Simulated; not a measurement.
# FeO3Sr, r2SCAN: a self-consistent calculation at fixed positions

Program: an electronic-structure code (development build), plane waves with its own PAW datasets. The cell is a known structure type with other elements put in, at an estimated volume. It was generated, and needn't be a real material.

## Input

Lengths are in Å, energies in eV and positions fractional. Keys for the starting density, mixing and convergence are left out.

```yaml
crystal:
  lattice:
    - [3.86936008, 0.0, 0.0]
    - [0.0, 3.86936008, 0.0]
    - [0.0, 0.0, 3.86936008]
  atoms:
    - { symbol: Fe, position: [0.0, 0.0, 0.0], spin: 4.0 }
    - { symbol: O, position: [0.5, 0.0, 0.0] }
    - { symbol: O, position: [0.0, 0.5, 0.0] }
    - { symbol: O, position: [0.0, 0.0, 0.5] }
    - { symbol: Sr, position: [0.5, 0.5, 0.5] }
kpoints:
  mp_grid: { grid: [5, 5, 5], shift: [0.5, 0.5, 0.5] }
magnetization:
  spin_polarized: true
scf:
  occupations: { method: fermi_dirac }
hamiltonian:
  pseudopotentials: { kind: paw }
  xc: r2scan
basis:
  ecutwfc: 500
```

## Result

- Free energy: -9750.3881 eV per cell, -1950.0776 eV per atom (its zero depends on the PAW datasets)
- Energy extrapolated to zero smearing: -9750.3790 eV per cell
- Valence electrons: 44
- k-points at the start of the run: 10
- Spin: collinear
- Total spin moment of the cell: about 4.0 μB

Electrons near each atom are the smooth valence density's integral over a sphere (radii in Å: Fe 1.40, O 0.95, Sr 1.40). The spheres may overlap, only waves up to 11 Å⁻¹ are summed, and the values aren't ionic charges. The spin moments are the program's own, from other spheres that don't overlap.

| Atom | Electrons | Spin moment, μB |
|---|---|---|
| Fe 1 | 16.43 | 3.26 |
| O 2 | 5.71 | 0.14 |
| O 3 | 5.71 | 0.14 |
| O 4 | 5.71 | 0.14 |
| Sr 5 | 8.03 | 0.00 |

Long-wave Fourier components of the smooth valence density, as its integral over the cell times exp(-iG·r), in electrons:

| h k l | d, Å | Re | Im |
|---|---|---|---|
| 0 0 1 | 3.869 | 11.6 | 0.00 |
| 0 1 0 | 3.869 | 11.6 | 0.00 |
| 1 0 0 | 3.869 | 11.6 | 0.00 |
| 0 1 1 | 2.736 | 10.4 | 0.00 |
| 0 1 -1 | 2.736 | 10.4 | 0.00 |
| 1 0 1 | 2.736 | 10.4 | 0.00 |
| 1 0 -1 | 2.736 | 10.4 | 0.00 |
| 1 1 0 | 2.736 | 10.4 | 0.00 |
| 1 -1 0 | 2.736 | 10.4 | 0.00 |
| 1 1 1 | 2.234 | -4.27 | 0.00 |
| 1 1 -1 | 2.234 | -4.27 | 0.00 |
| 1 -1 1 | 2.234 | -4.27 | 0.00 |
| 1 -1 -1 | 2.234 | -4.27 | 0.00 |
| 0 0 2 | 1.935 | 18.8 | 0.00 |

This state isn't known to be the ground state.
